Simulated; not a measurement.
# Pb4Mg4Ba2, a composed functional: a self-consistent calculation at fixed positions

Program: an electronic-structure code (development build), plane waves with its own PAW datasets. The cell is a slab in vacuum. It was generated, and needn't be a real material.

## Input

Lengths are in Å, energies in eV and positions fractional. Keys for the starting density, mixing and convergence are left out.

```yaml
crystal:
  lattice:
    - [4.957544, 0.0, 0.0]
    - [0.174809, -11.951036, 0.0]
    - [0.0, 0.0, 20.29209888]
  atoms:
    - { symbol: Pb, position: [0.044068, 0.846229, 0.5741561] }
    - { symbol: Pb, position: [0.504331, 0.109737, 0.44664914] }
    - { symbol: Mg, position: [0.997373, 0.98118, 0.44908132] }
    - { symbol: Mg, position: [0.487612, 0.021627, 0.58111775] }
    - { symbol: Mg, position: [0.013079, 0.619467, 0.5638346] }
    - { symbol: Mg, position: [0.523005, 0.404291, 0.44874228] }
    - { symbol: Ba, position: [0.977621, 0.250975, 0.5712899] }
    - { symbol: Ba, position: [0.49254, 0.757467, 0.41888225] }
    - { symbol: Pb, position: [0.085946, 0.493708, 0.43918205] }
    - { symbol: Pb, position: [0.413735, 0.488732, 0.55620804] }
kpoints:
  mp_grid: { grid: [4, 2, 1], shift: [0.0, 0.0, 0.0] }
magnetization:
  spin_polarized: false
scf:
  occupations: { method: cold, width: 0.0344 }
  lower_state_search: "off"
hamiltonian:
  pseudopotentials: { kind: paw }
  xc: { exchange: { rpbe: 0.76, pbe: 0.24 }, correlation: pbe }
efield:
  axis: 3
  dipole_correction: true
basis:
  ecutwfc: 420
```

## Result

- Free energy: -67286.4442 eV per cell, -6728.6444 eV per atom (its zero depends on the PAW datasets)
- Energy extrapolated to zero smearing: -67286.4432 eV per cell
- Valence electrons: 116
- k-points at the start of the run: 6
- Spin: not polarised

Electrons near each atom are the smooth valence density's integral over a sphere (radii in Å: Pb 1.40, Mg 1.40, Ba 1.40). The spheres may overlap, only waves up to 11 Å⁻¹ are summed, and the values aren't ionic charges.

| Atom | Electrons |
|---|---|
| Pb 1 | 12.04 |
| Pb 2 | 12.05 |
| Mg 3 | 8.86 |
| Mg 4 | 8.78 |
| Mg 5 | 9.01 |
| Mg 6 | 9.20 |
| Ba 7 | 7.33 |
| Ba 8 | 7.31 |
| Pb 9 | 12.22 |
| Pb 10 | 12.27 |

Long-wave Fourier components of the smooth valence density, as its integral over the cell times exp(-iG·r), in electrons:

| h k l | d, Å | Re | Im |
|---|---|---|---|
| 0 0 1 | 20.292 | -105 | 3.21 |
| 0 1 0 | 11.951 | -4.31 | 1.93 |
| 0 1 1 | 10.298 | 1.67 | 0.62 |
| 0 1 -1 | 10.298 | 7.53 | -2.53 |
| 0 0 2 | 10.146 | 75.0 | -4.73 |
| 0 1 2 | 7.735 | 0.76 | -3.46 |
| 0 1 -2 | 7.735 | -11.2 | 0.43 |
| 0 0 3 | 6.764 | -36.0 | 3.62 |
| 0 2 0 | 5.976 | 28.4 | 1.89 |
| 0 1 3 | 5.887 | -3.36 | 4.86 |
| 0 1 -3 | 5.887 | 14.5 | 3.80 |
| 0 2 1 | 5.732 | -27.5 | -3.46 |
| 0 2 -1 | 5.732 | -25.9 | 0.34 |
| 0 2 2 | 5.149 | 22.9 | 4.69 |

This state isn't known to be the ground state.
